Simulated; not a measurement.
# Au4Ag2, PBE: a self-consistent calculation at fixed positions

Program: an electronic-structure code (development build), plane waves with its own PAW datasets. The cell is a known structure type with other elements put in, at an estimated volume. It was generated, and needn't be a real material.

## Input

Lengths are in Å, energies in eV and positions fractional. Keys for the starting density, mixing and convergence are left out.

```yaml
crystal:
  lattice:
    - [0.0, 3.808684, 3.808684]
    - [3.808684, 0.0, 3.808684]
    - [3.808684, 3.808684, 0.0]
  atoms:
    - { symbol: Au, position: [0.625, 0.625, 0.625] }
    - { symbol: Au, position: [0.125, 0.625, 0.625] }
    - { symbol: Au, position: [0.625, 0.625, 0.125] }
    - { symbol: Au, position: [0.625, 0.125, 0.625] }
    - { symbol: Ag, position: [0.0, 0.0, 0.0] }
    - { symbol: Ag, position: [0.25, 0.25, 0.25] }
kpoints:
  mp_grid: { grid: [4, 4, 4], shift: [0.0, 0.0, 0.0] }
magnetization:
  spin_polarized: false
scf:
  occupations: { method: cold, width: 0.1952 }
  lower_state_search: "off"
hamiltonian:
  pseudopotentials: { kind: paw }
  xc: pbe
basis:
  ecutwfc: 420
```

## Result

- Free energy: -67778.0323 eV per cell, -11296.3387 eV per atom (its zero depends on the PAW datasets)
- Energy extrapolated to zero smearing: -67778.0272 eV per cell
- Valence electrons: 114
- k-points at the start of the run: 8
- Spin: not polarised

Electrons near each atom are the smooth valence density's integral over a sphere (radii in Å: Au 1.40, Ag 1.40). The spheres may overlap, only waves up to 11 Å⁻¹ are summed, and the values aren't ionic charges.

| Atom | Electrons |
|---|---|
| Au 1 | 17.99 |
| Au 2 | 17.99 |
| Au 3 | 17.99 |
| Au 4 | 17.99 |
| Ag 5 | 17.88 |
| Ag 6 | 17.88 |

Long-wave Fourier components of the smooth valence density, as its integral over the cell times exp(-iG·r), in electrons:

| h k l | d, Å | Re | Im |
|---|---|---|---|
| 0 0 1 | 4.398 | -5.69 | 5.69 |
| 0 1 0 | 4.398 | -5.69 | 5.69 |
| 1 0 0 | 4.398 | -5.69 | 5.69 |
| 1 1 1 | 4.398 | -5.69 | -5.69 |
| 0 1 -1 | 2.693 | 23.2 | 0.00 |
| 1 0 -1 | 2.693 | 23.2 | 0.00 |
| 1 1 2 | 2.693 | 23.2 | 0.00 |
| 1 2 1 | 2.693 | 23.2 | 0.00 |
| 1 -1 0 | 2.693 | 23.2 | 0.00 |
| 2 1 1 | 2.693 | 23.2 | 0.00 |
| 0 1 2 | 2.297 | 22.2 | 22.2 |
| 0 2 1 | 2.297 | 22.2 | 22.2 |
| 1 0 2 | 2.297 | 22.2 | 22.2 |
| 1 1 -1 | 2.297 | 22.2 | -22.2 |

This state isn't known to be the ground state.
